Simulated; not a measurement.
# SrGa2Pd, PBE0: a self-consistent calculation at fixed positions

Program: an electronic-structure code (development build), plane waves with its own PAW datasets. The cell is a known structure type with other elements put in, then strained and with its atoms displaced. It was generated, and needn't be a real material.

## Input

Lengths are in Å, energies in eV and positions fractional. Keys for the starting density, mixing and convergence are left out.

```yaml
crystal:
  lattice:
    - [-0.063928, 3.31859, 3.29335]
    - [3.280773, -0.114664, 3.344086]
    - [3.156958, 3.24551, 0.009151]
  atoms:
    - { symbol: Sr, position: [0.013866, 0.00708, 0.976596] }
    - { symbol: Ga, position: [0.238026, 0.230723, 0.237119] }
    - { symbol: Ga, position: [0.757544, 0.745695, 0.72386] }
    - { symbol: Pd, position: [0.488006, 0.471591, 0.568738] }
kpoints:
  mp_grid: { grid: [3, 3, 3], shift: [0, 0, 0] }
magnetization:
  spin_polarized: false
scf:
  occupations: { method: fermi_dirac }
hamiltonian:
  pseudopotentials: { kind: paw }
  xc: pbe0
basis:
  ecutwfc: 420
```

## Result

The hybrid ran on the mesh above. Its free energy and density were then corrected to a 5×5×5 mesh, by adding the change that a PBE run showed between the two meshes.

- Free energy: -18089.0793 eV per cell, -4522.2698 eV per atom (its zero depends on the PAW datasets)
- Valence electrons: 54
- k-points at the start of the run: 14
- Spin: not polarised

Electrons near each atom are the smooth valence density's integral over a sphere (radii in Å: Sr 1.40, Ga 1.40, Pd 1.40). The spheres may overlap, only waves up to 11 Å⁻¹ are summed, and the values aren't ionic charges.

| Atom | Electrons |
|---|---|
| Sr 1 | 8.38 |
| Ga 2 | 12.06 |
| Ga 3 | 12.02 |
| Pd 4 | 17.36 |

Long-wave Fourier components of the smooth valence density, as its integral over the cell times exp(-iG·r), in electrons:

| h k l | d, Å | Re | Im |
|---|---|---|---|
| 0 1 0 | 3.923 | -6.61 | -2.68 |
| 1 0 0 | 3.843 | -6.50 | -1.55 |
| 1 1 1 | 3.745 | -8.82 | 2.22 |
| 0 0 1 | 3.730 | -7.36 | 6.46 |
| 1 0 1 | 3.335 | -1.94 | -6.70 |
| 1 1 0 | 3.314 | -1.58 | 0.80 |
| 0 1 1 | 3.247 | -1.52 | -6.29 |
| 1 -1 0 | 2.395 | 28.4 | -2.05 |
| 0 1 -1 | 2.365 | 26.3 | 3.94 |
| 1 2 1 | 2.340 | 27.1 | 4.27 |
| 2 1 1 | 2.337 | 27.2 | 2.29 |
| 1 0 -1 | 2.299 | 25.9 | 1.98 |
| 1 1 2 | 2.263 | 24.4 | 0.43 |
| 1 -1 1 | 2.048 | -4.46 | 4.12 |

This state isn't known to be the ground state.
